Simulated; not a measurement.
# F12Cr2Cs4, a composed functional: a self-consistent calculation at fixed positions

Program: an electronic-structure code (development build), plane waves with its own PAW datasets. The cell is disordered. It was generated, and needn't be a real material.

## Input

Lengths are in Å, energies in eV and positions fractional. Keys for the starting density, mixing and convergence are left out.

```yaml
crystal:
  lattice:
    - [7.788188, 0.819554, -5.090367]
    - [0.097462, 6.464463, 0.127032]
    - [1.511018, -0.118779, 6.328654]
  atoms:
    - { symbol: F, position: [0.708741, 0.671796, 0.7709] }
    - { symbol: F, position: [0.434347, 0.579633, 0.794404] }
    - { symbol: F, position: [0.246217, 0.638268, 0.619041] }
    - { symbol: F, position: [0.741623, 0.181629, 0.585791] }
    - { symbol: F, position: [0.076152, 0.648763, 0.809133] }
    - { symbol: F, position: [0.598039, 0.126221, 0.346286] }
    - { symbol: F, position: [0.888473, 0.472574, 0.671256] }
    - { symbol: F, position: [0.13303, 0.72057, 0.081675] }
    - { symbol: F, position: [0.934498, 0.598884, 0.9186] }
    - { symbol: F, position: [0.002599, 0.263205, 0.328448] }
    - { symbol: F, position: [0.090132, 0.467822, 0.12] }
    - { symbol: F, position: [0.678958, 0.931468, 0.609311] }
    - { symbol: Cr, position: [0.202645, 0.928929, 0.775568] }
    - { symbol: Cr, position: [0.053912, 0.079526, 0.040076] }
    - { symbol: Cs, position: [0.477365, 0.725375, 0.237013] }
    - { symbol: Cs, position: [0.701062, 0.277646, 0.002548] }
    - { symbol: Cs, position: [0.93015, 0.746406, 0.341116] }
    - { symbol: Cs, position: [0.3317, 0.241981, 0.476198] }
kpoints:
  mp_grid: { grid: [2, 3, 3], shift: [0.5, 0.0, 0.5] }
magnetization:
  spin_polarized: false
scf:
  occupations: { method: fermi_dirac }
  lower_state_search: "off"
hamiltonian:
  pseudopotentials: { kind: paw }
  xc:
    exchange: { pbe: { weight: 1.0, kappa: 0.765, mu: 0.2329 } }
    correlation: pbesol
basis:
  ecutwfc: 420
```

## Result

- Free energy: -39247.3080 eV per cell, -2180.4060 eV per atom (its zero depends on the PAW datasets)
- Energy extrapolated to zero smearing: -39246.8489 eV per cell
- Valence electrons: 148
- k-points at the start of the run: 9
- Spin: not polarised

Electrons near each atom are the smooth valence density's integral over a sphere (radii in Å: F 0.96, Cr 1.40, Cs 1.40). The spheres may overlap, only waves up to 11 Å⁻¹ are summed, and the values aren't ionic charges.

| Atom | Electrons |
|---|---|
| F 1 | 6.50 |
| F 2 | 6.61 |
| F 3 | 6.61 |
| F 4 | 6.51 |
| F 5 | 6.60 |
| F 6 | 6.63 |
| F 7 | 6.51 |
| F 8 | 6.64 |
| F 9 | 6.54 |
| F 10 | 6.62 |
| F 11 | 6.61 |
| F 12 | 6.50 |
| Cr 13 | 12.72 |
| Cr 14 | 12.63 |
| Cs 15 | 6.68 |
| Cs 16 | 6.69 |
| Cs 17 | 6.70 |
| Cs 18 | 6.69 |

Long-wave Fourier components of the smooth valence density, as its integral over the cell times exp(-iG·r), in electrons:

| h k l | d, Å | Re | Im |
|---|---|---|---|
| 1 0 0 | 8.749 | 27.5 | -4.83 |
| 0 1 0 | 6.436 | -4.09 | 12.2 |
| 0 0 1 | 6.120 | 6.49 | 17.1 |
| 1 0 -1 | 6.078 | 21.8 | -9.47 |
| 1 1 0 | 5.442 | 7.88 | 2.13 |
| 1 -1 0 | 4.960 | -20.4 | -3.37 |
| 0 1 1 | 4.519 | -26.6 | 1.89 |
| 1 1 -1 | 4.488 | 7.92 | -19.8 |
| 2 0 0 | 4.375 | 2.54 | -23.4 |
| 1 0 1 | 4.367 | 21.2 | -13.4 |
| 0 1 -1 | 4.356 | 14.7 | 17.2 |
| 1 -1 -1 | 4.353 | -9.95 | -8.06 |
| 2 0 -1 | 4.321 | 21.5 | 13.4 |
| 2 1 0 | 3.793 | -10.7 | -23.8 |

This state isn't known to be the ground state.
